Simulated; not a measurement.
# P2Ni2Eu, a composed functional: a self-consistent calculation at fixed positions

Program: an electronic-structure code (development build), plane waves with its own PAW datasets. The cell is disordered. It was generated, and needn't be a real material.

## Input

Lengths are in Å, energies in eV and positions fractional. Keys for the starting density, mixing and convergence are left out.

```yaml
crystal:
  lattice:
    - [3.973783, 0.036471, -0.368877]
    - [0.292753, 4.839756, 0.242313]
    - [-0.981667, -0.352306, 4.173861]
  atoms:
    - { symbol: P, position: [0.087436, 0.073951, 0.523893] }
    - { symbol: P, position: [0.654365, 0.817444, 0.641522] }
    - { symbol: Ni, position: [0.277283, 0.040571, 0.0779] }
    - { symbol: Ni, position: [0.614529, 0.306494, 0.619221] }
    - { symbol: Eu, position: [0.979328, 0.567297, 0.222212] }
kpoints:
  mp_grid: { grid: [5, 4, 5], shift: [0.5, 0.5, 0.0] }
magnetization:
  spin_polarized: false
scf:
  occupations: { method: fermi_dirac, width: 0.0714 }
  lower_state_search: standard
hamiltonian:
  pseudopotentials: { kind: paw }
  xc: { exchange: r2scan, correlation: pbesol }
basis:
  ecutwfc: 500
```

## Result

- Free energy: -22008.2327 eV per cell, -4401.6465 eV per atom (its zero depends on the PAW datasets)
- Energy extrapolated to zero smearing: -22008.2026 eV per cell
- Valence electrons: 63
- k-points at the start of the run: 50
- Spin: not polarised

Electrons near each atom are the smooth valence density's integral over a sphere (radii in Å: P 1.39, Ni 1.38, Eu 1.40). The spheres may overlap, only waves up to 11 Å⁻¹ are summed, and the values aren't ionic charges.

| Atom | Electrons |
|---|---|
| P 1 | 5.12 |
| P 2 | 4.84 |
| Ni 3 | 17.76 |
| Ni 4 | 17.95 |
| Eu 5 | 14.92 |

Long-wave Fourier components of the smooth valence density, as the integral over the cell of the density times exp(-iG·r), in electrons:

| h k l | d, Å | Re | Im |
|---|---|---|---|
| 0 1 0 | 4.843 | 2.34 | -12.1 |
| 0 0 1 | 4.078 | -0.32 | -6.01 |
| 1 0 0 | 3.779 | -1.60 | -2.55 |
| 1 0 -1 | 3.348 | 19.5 | -1.97 |
| 0 1 -1 | 3.163 | 1.74 | 6.78 |
| 0 1 1 | 3.077 | 21.6 | 6.92 |
| 1 1 0 | 3.058 | -3.76 | -5.09 |
| 1 -1 0 | 2.906 | -8.90 | -29.6 |
| 1 1 -1 | 2.848 | -7.85 | -31.4 |
| 1 -1 -1 | 2.669 | 4.48 | -8.12 |
| 0 2 0 | 2.421 | 6.17 | -3.73 |
| 1 0 1 | 2.417 | -4.92 | -29.2 |
| 1 1 1 | 2.178 | -18.9 | 2.65 |
| 1 -1 1 | 2.148 | 0.22 | -0.41 |

This state isn't known to be the ground state. Spin polarisation was switched off, and a magnetic state may lie much lower.
